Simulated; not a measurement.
# HBa2O6Zn, PBE: a self-consistent calculation at fixed positions

Program: an electronic-structure code (development build), plane waves with its own PAW datasets. The cell is a crystal's, with a point defect. It was generated, and needn't be a real material.

## Input

Lengths are in Å, energies in eV and positions fractional. Keys for the starting density, mixing and convergence are left out.

```yaml
crystal:
  lattice:
    - [-0.001647, 3.993249, 3.911581]
    - [3.977058, -0.025199, 3.935134]
    - [4.018849, 4.058592, -0.06699]
  atoms:
    - { symbol: H, position: [0.003971, 0.995526, 0.00706] }
    - { symbol: Ba, position: [0.262691, 0.236352, 0.250969] }
    - { symbol: Ba, position: [0.75465, 0.75078, 0.755289] }
    - { symbol: O, position: [0.520955, 0.501795, 0.46875] }
    - { symbol: O, position: [0.76685, 0.244915, 0.219021] }
    - { symbol: O, position: [0.22433, 0.792237, 0.220611] }
    - { symbol: O, position: [0.249226, 0.754732, 0.776874] }
    - { symbol: O, position: [0.766616, 0.215268, 0.792522] }
    - { symbol: O, position: [0.225275, 0.213395, 0.777271] }
    - { symbol: Zn, position: [0.781153, 0.782794, 0.231627] }
kpoints:
  mp_grid: { grid: [4, 4, 4], shift: [0.0, 0.5, 0.5] }
magnetization:
  spin_polarized: false
scf:
  occupations: { method: fermi_dirac }
  lower_state_search: "off"
hamiltonian:
  pseudopotentials: { kind: paw }
  xc: pbe
basis:
  ecutwfc: 420
```

## Result

- Free energy: -18626.7699 eV per cell, -1862.6770 eV per atom (its zero depends on the PAW datasets)
- Energy extrapolated to zero smearing: -18626.6327 eV per cell
- Valence electrons: 69
- k-points at the start of the run: 32
- Spin: not polarised

Electrons near each atom are the smooth valence density's integral over a sphere (radii in Å: H 0.66, Ba 1.40, O 0.95, Zn 1.40). The spheres may overlap, only waves up to 11 Å⁻¹ are summed, and the values aren't ionic charges.

| Atom | Electrons |
|---|---|
| H 1 | 0.48 |
| Ba 2 | 7.43 |
| Ba 3 | 7.42 |
| O 4 | 5.22 |
| O 5 | 5.38 |
| O 6 | 5.39 |
| O 7 | 5.38 |
| O 8 | 5.39 |
| O 9 | 5.33 |
| Zn 10 | 11.21 |

Long-wave Fourier components of the smooth valence density, as its integral over the cell times exp(-iG·r), in electrons:

| h k l | d, Å | Re | Im |
|---|---|---|---|
| 0 0 1 | 4.683 | 2.19 | -5.70 |
| 0 1 0 | 4.618 | 2.22 | 4.56 |
| 1 0 0 | 4.583 | 0.01 | 5.11 |
| 1 1 1 | 4.579 | 1.97 | 3.93 |
| 1 0 1 | 4.038 | 10.1 | -0.03 |
| 0 1 1 | 3.998 | 9.75 | -0.69 |
| 1 1 0 | 3.956 | 2.15 | 0.81 |
| 0 1 -1 | 2.858 | -0.15 | 0.25 |
| 1 1 2 | 2.855 | 6.89 | 0.26 |
| 1 0 -1 | 2.827 | -1.10 | 0.73 |
| 1 -1 0 | 2.827 | 6.61 | -1.29 |
| 1 2 1 | 2.797 | -0.38 | 2.02 |
| 2 1 1 | 2.794 | -0.50 | 0.67 |
| 1 0 2 | 2.453 | -4.12 | -4.62 |

This state isn't known to be the ground state.
